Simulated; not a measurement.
# CoO2H2, a composed functional: a self-consistent calculation at fixed positions

Program: an electronic-structure code (development build), plane waves with its own PAW datasets. The cell matches entry 1548810 of the Crystallography Open Database, at 1.024 times its volume per atom.

## Input

Lengths are in Å, energies in eV and positions fractional. Keys for the starting density, mixing and convergence are left out.

```yaml
crystal:
  lattice:
    - [3.211746, 0.0, 0.0]
    - [-1.605873, 2.781456, 0.0]
    - [0.0, 0.0, 4.6906]
  atoms:
    - { symbol: Co, position: [0.0, 0.0, 0.0], spin: 3.0 }
    - { symbol: O, position: [0.3333, 0.6667, 0.2246] }
    - { symbol: O, position: [0.6667, 0.3333, 0.7754] }
    - { symbol: H, position: [0.3333, 0.6667, 0.429] }
    - { symbol: H, position: [0.6667, 0.3333, 0.571] }
kpoints:
  mp_grid: { grid: [6, 6, 4], shift: [0, 0, 0] }
magnetization:
  spin_polarized: true
scf:
  occupations: { method: fermi_dirac, width: 0.0324 }
hamiltonian:
  pseudopotentials: { kind: paw }
  xc:
    exchange: hjs_pbesol
    correlation: pbesol
    exx: { coeff: 0.344, omega: 0.29 }
basis:
  ecutwfc: 420
```

## Result

- Free energy: -6263.2913 eV per cell, -1252.6583 eV per atom (its zero depends on the PAW datasets)
- Energy extrapolated to zero smearing: -6263.2913 eV per cell
- Valence electrons: 31
- k-points at the start of the run: 47
- Spin: collinear
- Total spin moment of the cell: about 3.0 μB

Electrons near each atom are the smooth valence density's integral over a sphere (radii in Å: Co 1.39, O 0.95, H 0.66). The spheres may overlap, only waves up to 11 Å⁻¹ are summed, and the values aren't ionic charges. The spin moments are the program's own, from other spheres that don't overlap.

| Atom | Electrons | Spin moment, μB |
|---|---|---|
| Co 1 | 16.25 | 2.69 |
| O 2 | 5.91 | 0.04 |
| O 3 | 5.91 | 0.04 |
| H 4 | 1.07 | 0.00 |
| H 5 | 1.07 | 0.00 |

Long-wave Fourier components of the smooth valence density, as its integral over the cell times exp(-iG·r), in electrons:

| h k l | d, Å | Re | Im |
|---|---|---|---|
| 0 0 1 | 4.691 | 15.1 | 0.00 |
| 0 1 0 | 2.781 | 7.25 | 0.00 |
| 1 0 0 | 2.781 | 7.22 | 0.00 |
| 1 -1 0 | 2.781 | 7.21 | 0.00 |
| 0 1 1 | 2.393 | 17.5 | 0.00 |
| 0 1 -1 | 2.393 | 4.01 | 0.00 |
| 1 0 1 | 2.393 | 3.94 | 0.00 |
| 1 0 -1 | 2.393 | 17.5 | 0.00 |
| 1 -1 1 | 2.392 | 17.5 | 0.00 |
| 1 -1 -1 | 2.392 | 3.94 | 0.00 |
| 0 0 2 | 2.345 | 4.09 | 0.00 |
| 0 1 2 | 1.793 | 11.9 | 0.00 |
| 0 1 -2 | 1.793 | 10.1 | 0.00 |
| 1 0 2 | 1.793 | 10.0 | 0.00 |

This state isn't known to be the ground state.
